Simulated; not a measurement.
# TaSe2Ca, a composed functional: a self-consistent calculation at fixed positions

Program: an electronic-structure code (development build), plane waves with its own PAW datasets. The cell is a known structure type with other elements put in, at an estimated volume. It was generated, and needn't be a real material.

## Input

Lengths are in Å, energies in eV and positions fractional. Keys for the starting density, mixing and convergence are left out.

```yaml
crystal:
  lattice:
    - [3.36254, 0.0, 0.0]
    - [-1.68127, 2.912048, 0.0]
    - [0.0, 0.0, 9.139462]
  atoms:
    - { symbol: Ta, position: [0.3333, 0.6667, 0.5] }
    - { symbol: Se, position: [0.0, 0.0, 0.31] }
    - { symbol: Se, position: [0.0, 0.0, 0.69] }
    - { symbol: Ca, position: [0.0, 0.0, 0.0] }
kpoints:
  mp_grid: { grid: [6, 6, 2], shift: [0.0, 0.0, 0.5] }
magnetization:
  spin_polarized: false
scf:
  occupations: { method: methfessel_paxton, width: 0.0911 }
  lower_state_search: "off"
hamiltonian:
  pseudopotentials: { kind: paw }
  xc: { exchange: { b88: 0.33, slater: 0.67 }, correlation: lyp }
basis:
  ecutwfc: 420
```

## Result

- Free energy: -22265.4069 eV per cell, -5566.3517 eV per atom (its zero depends on the PAW datasets)
- Energy extrapolated to zero smearing: -22265.4077 eV per cell
- Valence electrons: 55
- k-points at the start of the run: 13
- Spin: not polarised

Electrons near each atom are the smooth valence density's integral over a sphere (radii in Å: Ta 1.40, Se 1.40, Ca 1.40). The spheres may overlap, only waves up to 11 Å⁻¹ are summed, and the values aren't ionic charges.

| Atom | Electrons |
|---|---|
| Ta 1 | 11.34 |
| Se 2 | 15.26 |
| Se 3 | 15.26 |
| Ca 4 | 8.56 |

Long-wave Fourier components of the smooth valence density, as its integral over the cell times exp(-iG·r), in electrons:

| h k l | d, Å | Re | Im |
|---|---|---|---|
| 0 0 1 | 9.139 | -14.0 | 0.00 |
| 0 0 2 | 4.570 | -2.74 | 0.00 |
| 0 0 3 | 3.046 | 18.9 | 0.00 |
| 0 1 0 | 2.912 | 23.7 | 5.45 |
| 1 0 0 | 2.912 | 23.7 | -5.45 |
| 1 -1 0 | 2.912 | 23.7 | 5.45 |
| 0 1 1 | 2.775 | 0.64 | -5.13 |
| 0 1 -1 | 2.775 | 0.64 | -5.13 |
| 1 0 1 | 2.775 | 0.64 | 5.13 |
| 1 0 -1 | 2.775 | 0.64 | 5.13 |
| 1 -1 1 | 2.775 | 0.64 | -5.12 |
| 1 -1 -1 | 2.775 | 0.64 | -5.12 |
| 0 1 2 | 2.456 | -11.6 | 4.26 |
| 0 1 -2 | 2.456 | -11.6 | 4.26 |

This state isn't known to be the ground state.
